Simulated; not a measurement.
# P2Sc2, r2SCAN: a self-consistent calculation at fixed positions

Program: an electronic-structure code (development build), plane waves with its own PAW datasets. The cell is strained, with displaced atoms. It was generated, and needn't be a real material.

## Input

Lengths are in Å, energies in eV and positions fractional. Keys for the starting density, mixing and convergence are left out.

```yaml
crystal:
  lattice:
    - [-2.622722, 0.00053, 2.588223]
    - [2.680714, -0.061997, 2.646215]
    - [-0.062527, 5.313392, -0.061468]
  atoms:
    - { symbol: P, position: [0.981436, 0.002199, 0.487068] }
    - { symbol: P, position: [0.46934, 0.465967, 0.019636] }
    - { symbol: Sc, position: [0.012599, 0.025598, 0.97087] }
    - { symbol: Sc, position: [0.511826, 0.433729, 0.464821] }
kpoints:
  mp_grid: { grid: [5, 5, 4], shift: [0.5, 0.5, 0.0] }
magnetization:
  spin_polarized: false
scf:
  occupations: { method: fermi_dirac }
  lower_state_search: "off"
hamiltonian:
  pseudopotentials: { kind: paw }
  xc: r2scan
basis:
  ecutwfc: 500
```

## Result

- Free energy: -5805.4160 eV per cell, -1451.3540 eV per atom (its zero depends on the PAW datasets)
- Energy extrapolated to zero smearing: -5805.4129 eV per cell
- Valence electrons: 32
- k-points at the start of the run: 51
- Spin: not polarised

Electrons near each atom are the smooth valence density's integral over a sphere (radii in Å: P 1.39, Sc 1.40). The spheres may overlap, only waves up to 11 Å⁻¹ are summed, and the values aren't ionic charges.

| Atom | Electrons |
|---|---|
| P 1 | 4.80 |
| P 2 | 4.84 |
| Sc 3 | 9.67 |
| Sc 4 | 9.75 |

Long-wave Fourier components of the smooth valence density, as the integral over the cell of the density times exp(-iG·r), in electrons:

| h k l | d, Å | Re | Im |
|---|---|---|---|
| 0 0 1 | 5.311 | 0.04 | -1.12 |
| 0 1 0 | 3.765 | 0.60 | -4.94 |
| 1 0 0 | 3.684 | 0.01 | -0.24 |
| 0 1 -1 | 3.120 | 8.55 | -1.45 |
| 1 0 -1 | 3.027 | 8.47 | -4.24 |
| 1 0 1 | 3.027 | 8.81 | 1.08 |
| 0 1 1 | 3.025 | 7.62 | 3.66 |
| 0 0 2 | 2.656 | 13.0 | 4.26 |
| 1 -1 0 | 2.651 | 13.3 | -2.01 |
| 1 1 0 | 2.616 | 13.1 | 1.22 |
| 1 -1 1 | 2.394 | 0.06 | 2.28 |
| 1 1 -1 | 2.369 | -0.57 | -2.16 |
| 1 -1 -1 | 2.350 | 1.21 | 2.77 |
| 1 1 1 | 2.326 | 0.68 | -2.79 |

This state isn't known to be the ground state.
